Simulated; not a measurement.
# Nb2Te8, r2SCAN: a self-consistent calculation at fixed positions

Program: an electronic-structure code (development build), plane waves with its own PAW datasets. The cell is strained, with displaced atoms. It was generated, and needn't be a real material.

## Input

Lengths are in Å, energies in eV and positions fractional. Keys for the starting density, mixing and convergence are left out.

```yaml
crystal:
  lattice:
    - [6.552528, 0.127892, -0.042895]
    - [0.127892, 6.481292, 0.025754]
    - [-0.045126, 0.027094, 6.666181]
  atoms:
    - { symbol: Nb, position: [0.997599, 0.003585, 0.259062] }
    - { symbol: Nb, position: [0.99338, 0.999305, 0.7581] }
    - { symbol: Te, position: [0.144565, 0.321151, 0.012941] }
    - { symbol: Te, position: [0.672985, 0.1499, 0.992693] }
    - { symbol: Te, position: [0.846514, 0.670041, 0.006169] }
    - { symbol: Te, position: [0.325338, 0.856675, 0.989911] }
    - { symbol: Te, position: [0.864662, 0.329477, 0.49681] }
    - { symbol: Te, position: [0.334612, 0.144251, 0.508073] }
    - { symbol: Te, position: [0.145589, 0.667215, 0.49878] }
    - { symbol: Te, position: [0.674438, 0.853977, 0.506102] }
kpoints:
  mp_grid: { grid: [3, 3, 3], shift: [0.5, 0.5, 0.0] }
magnetization:
  spin_polarized: false
scf:
  occupations: { method: fermi_dirac }
  lower_state_search: "off"
hamiltonian:
  pseudopotentials: { kind: paw }
  xc: r2scan
basis:
  ecutwfc: 500
```

## Result

- Free energy: -65089.0529 eV per cell, -6508.9053 eV per atom (its zero depends on the PAW datasets)
- Energy extrapolated to zero smearing: -65088.9824 eV per cell
- Valence electrons: 154
- k-points at the start of the run: 14
- Spin: not polarised

Electrons near each atom are the smooth valence density's integral over a sphere (radii in Å: Nb 1.40, Te 1.40). The spheres may overlap, only waves up to 11 Å⁻¹ are summed, and the values aren't ionic charges.

| Atom | Electrons |
|---|---|
| Nb 1 | 11.32 |
| Nb 2 | 11.34 |
| Te 3 | 14.12 |
| Te 4 | 14.12 |
| Te 5 | 14.10 |
| Te 6 | 14.11 |
| Te 7 | 14.15 |
| Te 8 | 14.10 |
| Te 9 | 14.12 |
| Te 10 | 14.13 |

Long-wave Fourier components of the smooth valence density, as its integral over the cell times exp(-iG·r), in electrons:

| h k l | d, Å | Re | Im |
|---|---|---|---|
| 0 0 1 | 6.666 | -0.12 | 0.71 |
| 1 0 0 | 6.548 | 30.1 | 0.84 |
| 0 1 0 | 6.477 | 29.7 | -0.95 |
| 1 0 -1 | 4.703 | -0.37 | 2.85 |
| 1 1 0 | 4.698 | -10.0 | -0.80 |
| 0 1 1 | 4.665 | -0.37 | 1.79 |
| 1 0 1 | 4.640 | -0.82 | -1.70 |
| 0 1 -1 | 4.626 | 1.46 | -2.88 |
| 1 -1 0 | 4.517 | -8.61 | 0.78 |
| 1 1 -1 | 3.847 | 2.00 | -2.41 |
| 1 1 1 | 3.834 | 0.87 | -0.93 |
| 1 -1 -1 | 3.766 | 0.32 | -0.15 |
| 1 -1 1 | 3.713 | 1.64 | -2.29 |
| 0 0 2 | 3.333 | 66.1 | 0.18 |

This state isn't known to be the ground state.
